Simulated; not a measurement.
# Sb4V2O10, a composed functional: a self-consistent calculation at fixed positions

Program: an electronic-structure code (development build), plane waves with its own PAW datasets. The cell is strained, with displaced atoms. It was generated, and needn't be a real material.

## Input

Lengths are in Å, energies in eV and positions fractional. Keys for the starting density, mixing and convergence are left out.

```yaml
crystal:
  lattice:
    - [8.98875227, 2.53158333, -0.0370691]
    - [8.95038582, -2.38756906, -0.07430486]
    - [0.52624586, -0.03860874, -5.40086594]
  atoms:
    - { symbol: Sb, position: [0.87606814, 0.44640824, 0.84621614] }
    - { symbol: Sb, position: [0.5622675, 0.11422485, 0.64477484] }
    - { symbol: Sb, position: [0.1188704, 0.55500295, 0.15113868] }
    - { symbol: Sb, position: [0.44416884, 0.88198989, 0.35108097] }
    - { symbol: V, position: [0.37007581, 0.63018458, 0.75699935] }
    - { symbol: V, position: [0.62996442, 0.36961464, 0.24619448] }
    - { symbol: O, position: [0.04971083, 0.95266349, 0.74492194] }
    - { symbol: O, position: [0.95742209, 0.04109291, 0.25175497] }
    - { symbol: O, position: [0.56413873, 0.57880528, 0.9831304] }
    - { symbol: O, position: [0.42612022, 0.42771486, 0.52144883] }
    - { symbol: O, position: [0.4327964, 0.42067738, 0.02120463] }
    - { symbol: O, position: [0.5680584, 0.57312513, 0.47727243] }
    - { symbol: O, position: [0.61740118, 0.7936185, 0.6531038] }
    - { symbol: O, position: [0.21200156, 0.38228674, 0.85203733] }
    - { symbol: O, position: [0.38196073, 0.20499016, 0.35476141] }
    - { symbol: O, position: [0.78160011, 0.63459907, 0.15095114] }
kpoints:
  mp_grid: { grid: [4, 4, 4], shift: [0.0, 0.0, 0.0] }
magnetization:
  spin_polarized: false
scf:
  occupations: { method: fermi_dirac }
  lower_state_search: "off"
hamiltonian:
  pseudopotentials: { kind: paw }
  xc: { exchange: { pbe: 0.56, b88: 0.44 }, correlation: lyp }
basis:
  ecutwfc: 420
```

## Result

- Free energy: -37479.2352 eV per cell, -2342.4522 eV per atom (its zero depends on the PAW datasets)
- Energy extrapolated to zero smearing: -37479.1711 eV per cell
- Valence electrons: 146
- k-points at the start of the run: 36
- Spin: not polarised

Electrons near each atom are the smooth valence density's integral over a sphere (radii in Å: Sb 1.40, V 1.40, O 0.95). The spheres may overlap, only waves up to 11 Å⁻¹ are summed, and the values aren't ionic charges.

| Atom | Electrons |
|---|---|
| Sb 1 | 13.32 |
| Sb 2 | 13.41 |
| Sb 3 | 13.39 |
| Sb 4 | 13.41 |
| V 5 | 13.89 |
| V 6 | 13.77 |
| O 7 | 5.73 |
| O 8 | 5.69 |
| O 9 | 5.79 |
| O 10 | 5.78 |
| O 11 | 5.78 |
| O 12 | 5.78 |
| O 13 | 5.81 |
| O 14 | 5.77 |
| O 15 | 5.81 |
| O 16 | 5.76 |

Long-wave Fourier components of the smooth valence density, as its integral over the cell times exp(-iG·r), in electrons:

| h k l | d, Å | Re | Im |
|---|---|---|---|
| 1 1 0 | 8.921 | 5.64 | 0.42 |
| 0 0 1 | 5.397 | -0.17 | -0.20 |
| 1 1 1 | 4.845 | 1.19 | 0.23 |
| 1 0 0 | 4.763 | -33.9 | 0.20 |
| 0 1 0 | 4.721 | -31.9 | 0.93 |
| 2 2 0 | 4.460 | 8.66 | -0.52 |
| 1 1 -1 | 4.420 | 0.38 | -0.39 |
| 2 1 0 | 3.823 | 13.0 | -0.22 |
| 1 2 0 | 3.758 | 13.1 | -0.70 |
| 0 1 1 | 3.630 | -28.0 | 0.25 |
| 2 2 1 | 3.627 | 0.42 | -1.28 |
| 1 0 1 | 3.593 | 26.0 | 0.09 |
| 1 0 -1 | 3.549 | 22.2 | -0.44 |
| 0 1 -1 | 3.481 | -23.2 | 0.81 |

This state isn't known to be the ground state.
